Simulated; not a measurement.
# La4Ga4Ge4, a composed functional: a self-consistent calculation at fixed positions

Program: an electronic-structure code (development build), plane waves with its own PAW datasets. The cell is a known structure type with other elements put in, then strained and with its atoms displaced. It was generated, and needn't be a real material.

## Input

Lengths are in Å, energies in eV and positions fractional. Keys for the starting density, mixing and convergence are left out.

```yaml
crystal:
  lattice:
    - [4.392245, -0.080409, -0.125601]
    - [-2.265759, 3.84156, 0.081462]
    - [-0.514741, 0.088312, 17.579128]
  atoms:
    - { symbol: La, position: [0.065203, 0.026615, 0.259418] }
    - { symbol: La, position: [0.027825, 0.021179, 0.747894] }
    - { symbol: Ga, position: [0.405233, 0.705395, 0.150122] }
    - { symbol: Ga, position: [0.702368, 0.363961, 0.660236] }
    - { symbol: Ga, position: [0.331267, 0.719183, 0.345739] }
    - { symbol: Ga, position: [0.705337, 0.334482, 0.836925] }
    - { symbol: Ge, position: [0.365508, 0.646463, 0.619405] }
    - { symbol: Ge, position: [0.633887, 0.34924, 0.113831] }
    - { symbol: Ge, position: [0.320621, 0.711045, 0.865951] }
    - { symbol: Ge, position: [0.683157, 0.398511, 0.365054] }
    - { symbol: La, position: [0.070623, 0.128286, 0.982692] }
    - { symbol: La, position: [0.935661, 0.987083, 0.493633] }
kpoints:
  mp_grid: { grid: [5, 5, 1], shift: [0.5, 0.5, 0.0] }
magnetization:
  spin_polarized: false
scf:
  occupations: { method: fermi_dirac, width: 0.0115 }
  lower_state_search: "off"
hamiltonian:
  pseudopotentials: { kind: paw }
  xc: { exchange: r2scan, correlation: pbesol }
basis:
  ecutwfc: 500
```

## Result

- Free energy: -57520.6191 eV per cell, -4793.3849 eV per atom (its zero depends on the PAW datasets)
- Energy extrapolated to zero smearing: -57520.6178 eV per cell
- Valence electrons: 152
- k-points at the start of the run: 13
- Spin: not polarised

Electrons near each atom are the smooth valence density's integral over a sphere (radii in Å: La 1.40, Ga 1.40, Ge 1.40). The spheres may overlap, only waves up to 11 Å⁻¹ are summed, and the values aren't ionic charges.

| Atom | Electrons |
|---|---|
| La 1 | 8.36 |
| La 2 | 8.31 |
| Ga 3 | 12.07 |
| Ga 4 | 12.18 |
| Ga 5 | 12.34 |
| Ga 6 | 12.32 |
| Ge 7 | 13.02 |
| Ge 8 | 12.99 |
| Ge 9 | 13.17 |
| Ge 10 | 13.17 |
| La 11 | 8.12 |
| La 12 | 8.11 |

Long-wave Fourier components of the smooth valence density, as its integral over the cell times exp(-iG·r), in electrons:

| h k l | d, Å | Re | Im |
|---|---|---|---|
| 0 0 1 | 17.557 | -0.36 | 1.90 |
| 0 0 2 | 8.778 | -19.9 | 3.31 |
| 0 0 3 | 5.852 | 2.78 | -3.15 |
| 0 0 4 | 4.389 | -49.4 | -9.06 |
| 1 -1 0 | 3.859 | -17.3 | -1.35 |
| 1 -1 -1 | 3.813 | -1.09 | 4.23 |
| 0 1 0 | 3.799 | -20.9 | 2.09 |
| 1 0 0 | 3.740 | -22.6 | 1.60 |
| 1 -1 1 | 3.726 | -4.89 | -6.63 |
| 0 1 1 | 3.720 | 8.23 | -7.94 |
| 0 1 -1 | 3.707 | -3.57 | -4.71 |
| 1 0 -1 | 3.692 | 0.84 | -10.1 |
| 1 0 1 | 3.624 | -6.37 | 2.57 |
| 1 -1 -2 | 3.606 | 4.04 | 16.2 |

This state isn't known to be the ground state.
